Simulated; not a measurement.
# O3Cu2Sr, PBE: a self-consistent calculation at fixed positions

Program: an electronic-structure code (development build), plane waves with its own PAW datasets. The cell matches entry 4124613 of the Crystallography Open Database, at 1.000 times its volume per atom.

## Input

Lengths are in Å, energies in eV and positions fractional. Keys for the starting density, mixing and convergence are left out.

```yaml
crystal:
  lattice:
    - [1.96537202, 5.7806324, 0.0]
    - [1.96537202, -5.7806324, 0.0]
    - [0.0, 0.0, -3.49210608]
  atoms:
    - { symbol: O, position: [0.5, 0.5, 0.0] }
    - { symbol: Cu, position: [0.3342, 0.6658, 0.0], spin: 0.19 }
    - { symbol: Cu, position: [0.6658, 0.3342, 0.0], spin: 0.19 }
    - { symbol: O, position: [0.1699, 0.8301, 0.0] }
    - { symbol: O, position: [0.8301, 0.1699, 0.0] }
    - { symbol: Sr, position: [0.0, 0.0, 0.5] }
kpoints:
  mp_grid: { grid: [5, 5, 5], shift: [0.0, 0.0, 0.5] }
magnetization:
  spin_polarized: true
scf:
  occupations: { method: gaussian, width: 0.0307 }
hamiltonian:
  pseudopotentials: { kind: paw }
  xc: pbe
basis:
  ecutwfc: 420
```

## Result

- Free energy: -18497.3037 eV per cell, -3082.8840 eV per atom (its zero depends on the PAW datasets)
- Valence electrons: 66
- Spin: collinear
- Total spin moment of the cell: about 0.1 μB

Electrons near each atom are the smooth valence density's integral over a sphere (radii in Å: O 0.95, Cu 1.40, Sr 1.40). The spheres may overlap, only waves up to 11 Å⁻¹ are summed, and the values aren't ionic charges. The spin moments are the program's own, from other spheres that don't overlap.

| Atom | Electrons | Spin moment, μB |
|---|---|---|
| O 1 | 5.68 | 0.00 |
| Cu 2 | 19.17 | 0.02 |
| Cu 3 | 19.17 | 0.02 |
| O 4 | 5.65 | 0.01 |
| O 5 | 5.65 | 0.01 |
| Sr 6 | 8.17 | 0.00 |

Long-wave Fourier components of the smooth valence density, as its integral over the cell times exp(-iG·r), in electrons:

| h k l | d, Å | Re | Im |
|---|---|---|---|
| 1 -1 0 | 5.781 | -9.69 | 0.00 |
| 0 1 0 | 3.721 | -10.2 | 0.00 |
| 1 0 0 | 3.721 | -10.2 | 0.00 |
| 0 0 1 | 3.492 | 39.8 | 0.00 |
| 1 -1 1 | 2.989 | -19.0 | 0.00 |
| 1 -1 -1 | 2.989 | -19.0 | 0.00 |
| 2 -2 0 | 2.890 | -9.60 | 0.00 |
| 1 -2 0 | 2.752 | 19.2 | 0.00 |
| 2 -1 0 | 2.752 | 19.2 | 0.00 |
| 0 1 1 | 2.546 | -17.4 | 0.00 |
| 0 1 -1 | 2.546 | -17.4 | 0.00 |
| 1 0 1 | 2.546 | -17.4 | 0.00 |
| 1 0 -1 | 2.546 | -17.4 | 0.00 |
| 2 -2 1 | 2.227 | -15.2 | 0.00 |

This state isn't known to be the ground state.
